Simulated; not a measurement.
# Ag4Zn4, PBE with spin-orbit coupling: a self-consistent calculation at fixed positions

Program: an electronic-structure code (development build), plane waves with its own PAW datasets. The cell is strained, with displaced atoms. It was generated, and needn't be a real material.

## Input

Lengths are in Å, energies in eV and positions fractional. Keys for the starting density, mixing and convergence are left out.

```yaml
crystal:
  lattice:
    - [3.165815, 3.222771, -3.082426]
    - [-3.193213, 3.212217, 3.044474]
    - [3.155195, -0.032675, 3.039131]
  atoms:
    - { symbol: Ag, position: [0.990852, 0.995208, 0.987088] }
    - { symbol: Ag, position: [0.493803, 0.495805, 0.005313] }
    - { symbol: Ag, position: [0.775221, 0.246187, 0.488415] }
    - { symbol: Ag, position: [0.234622, 0.75393, 0.475106] }
    - { symbol: Zn, position: [0.270877, 0.249061, 0.50198] }
    - { symbol: Zn, position: [0.749839, 0.761946, 0.504797] }
    - { symbol: Zn, position: [0.52332, 0.016663, 0.012111] }
    - { symbol: Zn, position: [0.012615, 0.496175, 0.004957] }
kpoints:
  mp_grid: { grid: [4, 4, 4], shift: [0.5, 0.0, 0.0] }
magnetization:
  noncollinear: true
  spin_orbit: true
scf:
  occupations: { method: gaussian, width: 0.022 }
hamiltonian:
  pseudopotentials: { kind: paw_fr }
  xc: pbe
basis:
  ecutwfc: 420
```

## Result

- Free energy: -43648.0757 eV per cell, -5456.0095 eV per atom (its zero depends on the PAW datasets)
- Energy extrapolated to zero smearing: -43648.0756 eV per cell
- Valence electrons: 124
- k-points at the start of the run: 32
- Spin: spinor wavefunctions, with every site's spin moment under 0.01 μB

Electrons near each atom are the smooth valence density's integral over a sphere (radii in Å: Ag 1.40, Zn 1.40). The spheres may overlap, only waves up to 11 Å⁻¹ are summed, and the values aren't ionic charges.

| Atom | Electrons |
|---|---|
| Ag 1 | 18.19 |
| Ag 2 | 18.17 |
| Ag 3 | 18.21 |
| Ag 4 | 18.17 |
| Zn 5 | 11.34 |
| Zn 6 | 11.35 |
| Zn 7 | 11.34 |
| Zn 8 | 11.38 |

Long-wave Fourier components of the smooth valence density, as its integral over the cell times exp(-iG·r), in electrons:

| h k l | d, Å | Re | Im |
|---|---|---|---|
| 1 0 0 | 5.206 | 2.85 | 0.96 |
| 0 1 0 | 5.192 | 1.59 | -1.31 |
| 1 -1 0 | 4.412 | 0.31 | 2.40 |
| 0 0 1 | 4.377 | 0.14 | -3.45 |
| 0 1 -1 | 3.404 | -2.36 | -2.06 |
| 1 0 1 | 3.367 | -3.53 | 2.34 |
| 1 0 -1 | 3.334 | -0.92 | -0.82 |
| 0 1 1 | 3.292 | -0.64 | 0.16 |
| 1 1 0 | 3.217 | 18.1 | 5.64 |
| 1 -1 1 | 3.167 | 17.3 | 6.42 |
| 1 -1 -1 | 3.051 | 16.8 | -3.31 |
| 2 -1 0 | 2.678 | -9.08 | 0.99 |
| 1 -2 0 | 2.672 | -1.77 | -1.23 |
| 1 1 -1 | 2.611 | 0.29 | 4.78 |

This state isn't known to be the ground state.
